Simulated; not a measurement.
# Ba2V2O6, r2SCAN +U: a self-consistent calculation at fixed positions

Program: an electronic-structure code (development build), plane waves with its own PAW datasets. The cell is a known structure type with other elements put in, at an estimated volume. It was generated, and needn't be a real material.

## Input

Lengths are in Å, energies in eV and positions fractional. Keys for the starting density, mixing and convergence are left out.

```yaml
crystal:
  lattice:
    - [3.9490011, 3.9490011, 0.0]
    - [3.9490011, -3.9490011, 0.0]
    - [0.0, 0.0, 3.96697004]
  atoms:
    - { symbol: Ba, position: [0.0, 0.0, 0.0] }
    - { symbol: Ba, position: [0.5, 0.5, 0.0] }
    - { symbol: V, position: [0.0, 0.5, 0.5], spin: 2.0 }
    - { symbol: V, position: [0.5, 0.0, 0.5], spin: 2.0 }
    - { symbol: O, position: [0.0, 0.5, 0.0] }
    - { symbol: O, position: [0.5, 0.0, 0.0] }
    - { symbol: O, position: [0.25, 0.25, 0.5] }
    - { symbol: O, position: [0.75, 0.75, 0.5] }
    - { symbol: O, position: [0.25, 0.75, 0.5] }
    - { symbol: O, position: [0.75, 0.25, 0.5] }
kpoints:
  mp_grid: { grid: [3, 3, 5], shift: [0.0, 0.0, 0.5] }
magnetization:
  spin_polarized: true
scf:
  occupations: { method: fermi_dirac }
hamiltonian:
  pseudopotentials: { kind: paw }
  xc: r2scan
  hubbard:
    projectors: all-electron-ortho-atomic
    sites: [{ species: V, l: d, u_eff: 5.77 }]
basis:
  ecutwfc: 500
```

## Result

- Free energy: -21178.8054 eV per cell, -2117.8805 eV per atom (its zero depends on the PAW datasets)
- Energy extrapolated to zero smearing: -21178.8052 eV per cell
- Valence electrons: 82
- k-points at the start of the run: 23 (the crystal's symmetry wasn't imposed)
- Spin: collinear
- Total spin moment of the cell: about 2.0 μB

Electrons near each atom are the smooth valence density's integral over a sphere (radii in Å: Ba 1.40, V 1.40, O 0.95). The spheres may overlap, only waves up to 11 Å⁻¹ are summed, and the values aren't ionic charges. The spin moments are the program's own, from other spheres that don't overlap.

| Atom | Electrons | Spin moment, μB |
|---|---|---|
| Ba 1 | 7.46 | 0.00 |
| Ba 2 | 7.46 | 0.00 |
| V 3 | 12.80 | 0.94 |
| V 4 | 12.80 | 0.94 |
| O 5 | 5.76 | -0.05 |
| O 6 | 5.76 | -0.05 |
| O 7 | 5.77 | -0.06 |
| O 8 | 5.77 | -0.06 |
| O 9 | 5.77 | -0.06 |
| O 10 | 5.77 | -0.06 |

Long-wave Fourier components of the smooth valence density, as the integral over the cell of the density times exp(-iG·r), in electrons:

| h k l | d, Å | Re | Im |
|---|---|---|---|
| 0 0 1 | 3.967 | -18.9 | 0.00 |
| 1 1 0 | 3.949 | -18.9 | 0.00 |
| 1 -1 0 | 3.949 | -18.9 | 0.00 |
| 1 0 1 | 3.234 | 0.05 | 0.00 |
| 1 0 -1 | 3.234 | -0.05 | 0.00 |
| 1 1 1 | 2.799 | 12.5 | 0.00 |
| 1 1 -1 | 2.799 | 12.7 | 0.00 |
| 1 -1 1 | 2.799 | 12.7 | 0.00 |
| 1 -1 -1 | 2.799 | 12.5 | 0.00 |
| 0 2 0 | 2.792 | 12.6 | 0.00 |
| 2 0 0 | 2.792 | 12.5 | 0.00 |
| 1 2 0 | 2.498 | 0.07 | 0.00 |
| 1 -2 0 | 2.498 | -0.07 | 0.00 |
| 2 1 0 | 2.498 | -0.07 | 0.00 |

This state isn't known to be the ground state.
